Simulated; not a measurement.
# O2S2La2Cu2, PBEsol: a self-consistent calculation at fixed positions

Program: an electronic-structure code (development build), plane waves with its own PAW datasets. The cell is strained, with displaced atoms. It was generated, and needn't be a real material.

## Input

Lengths are in Å, energies in eV and positions fractional. Keys for the starting density, mixing and convergence are left out.

```yaml
crystal:
  lattice:
    - [3.883901, 0.026845, 0.01307]
    - [0.026845, 3.922417, 0.023794]
    - [0.027857, 0.050713, 8.28719]
  atoms:
    - { symbol: O, position: [0.249688, 0.734321, 0.003773] }
    - { symbol: O, position: [0.754065, 0.254852, 0.004915] }
    - { symbol: S, position: [0.254829, 0.232455, 0.664612] }
    - { symbol: S, position: [0.762434, 0.745815, 0.338364] }
    - { symbol: La, position: [0.246108, 0.257928, 0.1479] }
    - { symbol: La, position: [0.750911, 0.743633, 0.846384] }
    - { symbol: Cu, position: [0.263719, 0.747016, 0.497467], spin: 1, spin_axis: [0.98452, 0.11401, 0.13309] }
    - { symbol: Cu, position: [0.747225, 0.260257, 0.503753], spin: 1, spin_axis: [-0.28893, 0.66616, -0.68757] }
kpoints:
  mp_grid: { grid: [5, 5, 2], shift: [0.0, 0.0, 0.5] }
magnetization:
  noncollinear: true
  spin_orbit: false
scf:
  occupations: { method: fermi_dirac }
hamiltonian:
  pseudopotentials: { kind: paw }
  xc: pbesol
basis:
  ecutwfc: 420
```

## Result

- Free energy: -28403.1290 eV per cell, -3550.3911 eV per atom (its zero depends on the PAW datasets)
- Energy extrapolated to zero smearing: -28403.1289 eV per cell
- Valence electrons: 84
- k-points at the start of the run: 25
- Spin: spinor wavefunctions, with every site's spin moment under 0.01 μB

Electrons near each atom are the smooth valence density's integral over a sphere (radii in Å: O 0.95, S 1.32, La 1.40, Cu 1.40). The spheres may overlap, only waves up to 11 Å⁻¹ are summed, and the values aren't ionic charges.

| Atom | Electrons |
|---|---|
| O 1 | 5.74 |
| O 2 | 5.74 |
| S 3 | 5.48 |
| S 4 | 5.48 |
| La 5 | 8.42 |
| La 6 | 8.31 |
| Cu 7 | 18.75 |
| Cu 8 | 18.75 |

Long-wave Fourier components of the smooth valence density, as the integral over the cell of the density times exp(-iG·r), in electrons:

| h k l | d, Å | Re | Im |
|---|---|---|---|
| 0 0 1 | 8.287 | -19.4 | 0.05 |
| 0 0 2 | 4.143 | 35.6 | -0.92 |
| 0 1 0 | 3.922 | -2.22 | 0.02 |
| 1 0 0 | 3.884 | -1.17 | 0.03 |
| 0 1 1 | 3.562 | -1.90 | 0.15 |
| 0 1 -1 | 3.528 | 2.35 | -0.72 |
| 1 0 1 | 3.526 | -1.50 | -0.65 |
| 1 0 -1 | 3.508 | 4.99 | 0.11 |
| 0 1 2 | 2.866 | -14.3 | -0.34 |
| 1 0 2 | 2.843 | -11.4 | 0.01 |
| 0 1 -2 | 2.831 | 10.5 | 0.04 |
| 1 0 -2 | 2.824 | 8.41 | -0.24 |
| 1 1 0 | 2.779 | 25.0 | -1.52 |
| 0 0 3 | 2.762 | -21.6 | -0.87 |

This state isn't known to be the ground state.
